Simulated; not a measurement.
# TiNi2Ge2, HSE06: a self-consistent calculation at fixed positions

Program: an electronic-structure code (development build), plane waves with its own PAW datasets. The cell is a known structure type with other elements put in, then strained and with its atoms displaced. It was generated, and needn't be a real material.

## Input

Lengths are in Å, energies in eV and positions fractional. Keys for the starting density, mixing and convergence are left out.

```yaml
crystal:
  lattice:
    - [-0.053889, 3.900622, 0.131208]
    - [4.033654, -0.053889, -0.002853]
    - [1.993171, 1.772154, -4.226662]
  atoms:
    - { symbol: Ti, position: [0.989947, 0.028957, 0.005216] }
    - { symbol: Ni, position: [0.72332, 0.227638, 0.533005] }
    - { symbol: Ni, position: [0.237052, 0.744787, 0.493183] }
    - { symbol: Ge, position: [0.353449, 0.404438, 0.238642] }
    - { symbol: Ge, position: [0.618223, 0.617056, 0.771883] }
kpoints:
  mp_grid: { grid: [3, 3, 3], shift: [0, 0, 0] }
magnetization:
  spin_polarized: false
scf:
  occupations: { method: fermi_dirac, width: 0.0212 }
hamiltonian:
  pseudopotentials: { kind: paw }
  xc: hse06
basis:
  ecutwfc: 420
```

## Result

The hybrid ran on the mesh above. Its free energy and density were then corrected to a 5×5×4 mesh, by adding the change that a PBE run showed between the two meshes.

- Free energy: -22766.3935 eV per cell, -4553.2787 eV per atom (its zero depends on the PAW datasets)
- Valence electrons: 76
- k-points at the start of the run: 14
- Spin: not polarised

Electrons near each atom are the smooth valence density's integral over a sphere (radii in Å: Ti 1.40, Ni 1.38, Ge 1.40). The spheres may overlap, only waves up to 11 Å⁻¹ are summed, and the values aren't ionic charges.

| Atom | Electrons |
|---|---|
| Ti 1 | 10.58 |
| Ni 2 | 18.15 |
| Ni 3 | 18.19 |
| Ge 4 | 13.87 |
| Ge 5 | 13.90 |

Long-wave Fourier components of the smooth valence density, as its integral over the cell times exp(-iG·r), in electrons:

| h k l | d, Å | Re | Im |
|---|---|---|---|
| 0 0 1 | 4.283 | -19.5 | 2.18 |
| 0 1 1 | 3.649 | -4.67 | -0.28 |
| 0 1 0 | 3.648 | -7.05 | -0.25 |
| 1 0 0 | 3.639 | -7.38 | -0.93 |
| 1 0 1 | 3.455 | -11.2 | -0.80 |
| 1 -1 0 | 2.839 | -1.71 | 3.59 |
| 1 1 1 | 2.763 | -1.03 | -4.66 |
| 1 -1 -1 | 2.423 | 28.7 | 4.33 |
| 1 0 -1 | 2.382 | 20.7 | 2.73 |
| 1 1 0 | 2.376 | 30.3 | 4.35 |
| 0 1 2 | 2.330 | 11.2 | -2.43 |
| 0 1 -1 | 2.330 | 10.1 | -1.87 |
| 1 -1 1 | 2.314 | 33.1 | 0.67 |
| 1 1 2 | 2.272 | 30.5 | -0.02 |

This state isn't known to be the ground state.
